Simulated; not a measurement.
# Mo4Li4S8, r2SCAN: a self-consistent calculation at fixed positions

Program: an electronic-structure code (development build), plane waves with its own PAW datasets. The cell is strained, with displaced atoms. It was generated, and needn't be a real material.

## Input

Lengths are in Å, energies in eV and positions fractional. Keys for the starting density, mixing and convergence are left out.

```yaml
crystal:
  lattice:
    - [3.846429, 5.610845, -0.079136]
    - [-3.355514, 5.669997, -0.066273]
    - [0.091387, 0.157648, 6.410416]
  atoms:
    - { symbol: Mo, position: [0.476813, 0.227942, 0.542366] }
    - { symbol: Mo, position: [0.486305, 0.756656, 0.490539] }
    - { symbol: Li, position: [0.051659, 0.706267, 0.021426] }
    - { symbol: Li, position: [0.979711, 0.288219, 0.976663] }
    - { symbol: Mo, position: [0.918666, 0.813821, 0.518871] }
    - { symbol: Mo, position: [0.069473, 0.211872, 0.499477] }
    - { symbol: S, position: [0.092803, 0.415471, 0.761161] }
    - { symbol: S, position: [0.911106, 0.536012, 0.233222] }
    - { symbol: S, position: [0.662413, 0.912727, 0.805911] }
    - { symbol: S, position: [0.339097, 0.098004, 0.221966] }
    - { symbol: S, position: [0.129383, 0.904926, 0.769625] }
    - { symbol: S, position: [0.854188, 0.128664, 0.228243] }
    - { symbol: S, position: [0.701194, 0.378638, 0.766443] }
    - { symbol: S, position: [0.285288, 0.633818, 0.230958] }
    - { symbol: Li, position: [0.527529, 0.220746, 0.017153] }
    - { symbol: Li, position: [0.467876, 0.793818, 0.002608] }
kpoints:
  mp_grid: { grid: [3, 3, 3], shift: [0.5, 0.5, 0.0] }
magnetization:
  spin_polarized: false
scf:
  occupations: { method: cold, width: 0.0746 }
  lower_state_search: "off"
hamiltonian:
  pseudopotentials: { kind: paw }
  xc: r2scan
basis:
  ecutwfc: 500
```

## Result

- Free energy: -27945.6774 eV per cell, -1746.6048 eV per atom (its zero depends on the PAW datasets)
- Energy extrapolated to zero smearing: -27945.6774 eV per cell
- Valence electrons: 116
- k-points at the start of the run: 14
- Spin: not polarised

Electrons near each atom are the smooth valence density's integral over a sphere (radii in Å: Mo 1.40, Li 1.40, S 1.32). The spheres may overlap, only waves up to 11 Å⁻¹ are summed, and the values aren't ionic charges.

| Atom | Electrons |
|---|---|
| Mo 1 | 12.30 |
| Mo 2 | 12.20 |
| Li 3 | 3.63 |
| Li 4 | 3.97 |
| Mo 5 | 12.41 |
| Mo 6 | 12.74 |
| S 7 | 5.64 |
| S 8 | 5.39 |
| S 9 | 5.47 |
| S 10 | 5.48 |
| S 11 | 5.44 |
| S 12 | 5.35 |
| S 13 | 5.35 |
| S 14 | 5.40 |
| Li 15 | 3.15 |
| Li 16 | 3.12 |

Long-wave Fourier components of the smooth valence density, as the integral over the cell of the density times exp(-iG·r), in electrons:

| h k l | d, Å | Re | Im |
|---|---|---|---|
| 0 0 1 | 6.412 | -31.4 | 3.29 |
| 1 0 0 | 6.167 | 4.43 | -2.35 |
| 0 1 0 | 5.974 | 9.21 | -2.76 |
| 1 1 0 | 5.642 | -6.77 | -1.75 |
| 1 0 1 | 4.482 | -2.68 | 1.20 |
| 1 0 -1 | 4.408 | 6.07 | 2.57 |
| 0 1 -1 | 4.378 | -9.16 | -1.19 |
| 0 1 1 | 4.363 | -5.31 | 1.88 |
| 1 1 1 | 4.261 | 1.34 | -0.05 |
| 1 1 -1 | 4.211 | 7.48 | 1.87 |
| 1 -1 0 | 3.599 | 0.83 | 1.98 |
| 2 1 0 | 3.383 | -6.36 | 0.05 |
| 1 2 0 | 3.287 | -1.41 | 7.06 |
| 0 0 2 | 3.206 | 16.4 | -5.07 |

This state isn't known to be the ground state.
